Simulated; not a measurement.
# HfIn6Fe6, a composed functional: a self-consistent calculation at fixed positions

Program: an electronic-structure code (development build), plane waves with its own PAW datasets. The cell is a known structure type with other elements put in, at an estimated volume. It was generated, and needn't be a real material.

## Input

Lengths are in Å, energies in eV and positions fractional. Keys for the starting density, mixing and convergence are left out.

```yaml
crystal:
  lattice:
    - [2.730734, 4.729766, 0.0]
    - [-2.730734, 4.729766, 0.0]
    - [0.0, 0.0, 8.75185]
  atoms:
    - { symbol: Hf, position: [0.0, 0.0, 0.0] }
    - { symbol: In, position: [0.3333, 0.3334, 0.5] }
    - { symbol: In, position: [0.6666, 0.6667, 0.5] }
    - { symbol: In, position: [0.3333, 0.3334, 0.0] }
    - { symbol: In, position: [0.6666, 0.6667, 0.0] }
    - { symbol: In, position: [0.0, 0.0, 0.345] }
    - { symbol: In, position: [0.0, 0.0, 0.655] }
    - { symbol: Fe, position: [0.5, 0.5, 0.2489] }
    - { symbol: Fe, position: [0.5, 0.0, 0.2489] }
    - { symbol: Fe, position: [0.0, 0.5, 0.2489] }
    - { symbol: Fe, position: [0.0, 0.5, 0.7511] }
    - { symbol: Fe, position: [0.5, 0.0, 0.7511] }
    - { symbol: Fe, position: [0.5, 0.5, 0.7511] }
kpoints:
  mp_grid: { grid: [4, 4, 2], shift: [0.0, 0.0, 0.5] }
magnetization:
  spin_polarized: false
scf:
  occupations: { method: fermi_dirac, width: 0.025 }
  lower_state_search: "off"
hamiltonian:
  pseudopotentials: { kind: paw }
  xc: { exchange: r2scan, correlation: pbesol }
basis:
  ecutwfc: 500
```

## Result

- Free energy: -76399.7977 eV per cell, -5876.9075 eV per atom (its zero depends on the PAW datasets)
- Energy extrapolated to zero smearing: -76399.7535 eV per cell
- Valence electrons: 200
- k-points at the start of the run: 7
- Spin: not polarised

Electrons near each atom are the smooth valence density's integral over a sphere (radii in Å: Hf 1.40, In 1.40, Fe 1.40). The spheres may overlap, only waves up to 11 Å⁻¹ are summed, and the values aren't ionic charges.

| Atom | Electrons |
|---|---|
| Hf 1 | 23.64 |
| In 2 | 11.64 |
| In 3 | 11.64 |
| In 4 | 11.73 |
| In 5 | 11.73 |
| In 6 | 11.59 |
| In 7 | 11.59 |
| Fe 8 | 15.59 |
| Fe 9 | 15.59 |
| Fe 10 | 15.59 |
| Fe 11 | 15.59 |
| Fe 12 | 15.59 |
| Fe 13 | 15.59 |

Long-wave Fourier components of the smooth valence density, as its integral over the cell times exp(-iG·r), in electrons:

| h k l | d, Å | Re | Im |
|---|---|---|---|
| 0 0 1 | 8.752 | 11.6 | 0.00 |
| 0 1 0 | 4.730 | -6.15 | 0.01 |
| 1 0 0 | 4.730 | -6.15 | -0.01 |
| 1 1 0 | 4.730 | -6.14 | 0.00 |
| 0 0 2 | 4.376 | -28.5 | 0.00 |
| 0 1 1 | 4.161 | 9.60 | 0.00 |
| 0 1 -1 | 4.161 | 9.60 | 0.00 |
| 1 0 1 | 4.161 | 9.60 | 0.00 |
| 1 0 -1 | 4.161 | 9.60 | 0.00 |
| 1 1 1 | 4.161 | 9.60 | 0.00 |
| 1 1 -1 | 4.161 | 9.60 | 0.00 |
| 0 1 2 | 3.212 | 19.9 | 0.01 |
| 0 1 -2 | 3.212 | 19.9 | 0.01 |
| 1 0 2 | 3.212 | 19.9 | -0.01 |

This state isn't known to be the ground state.
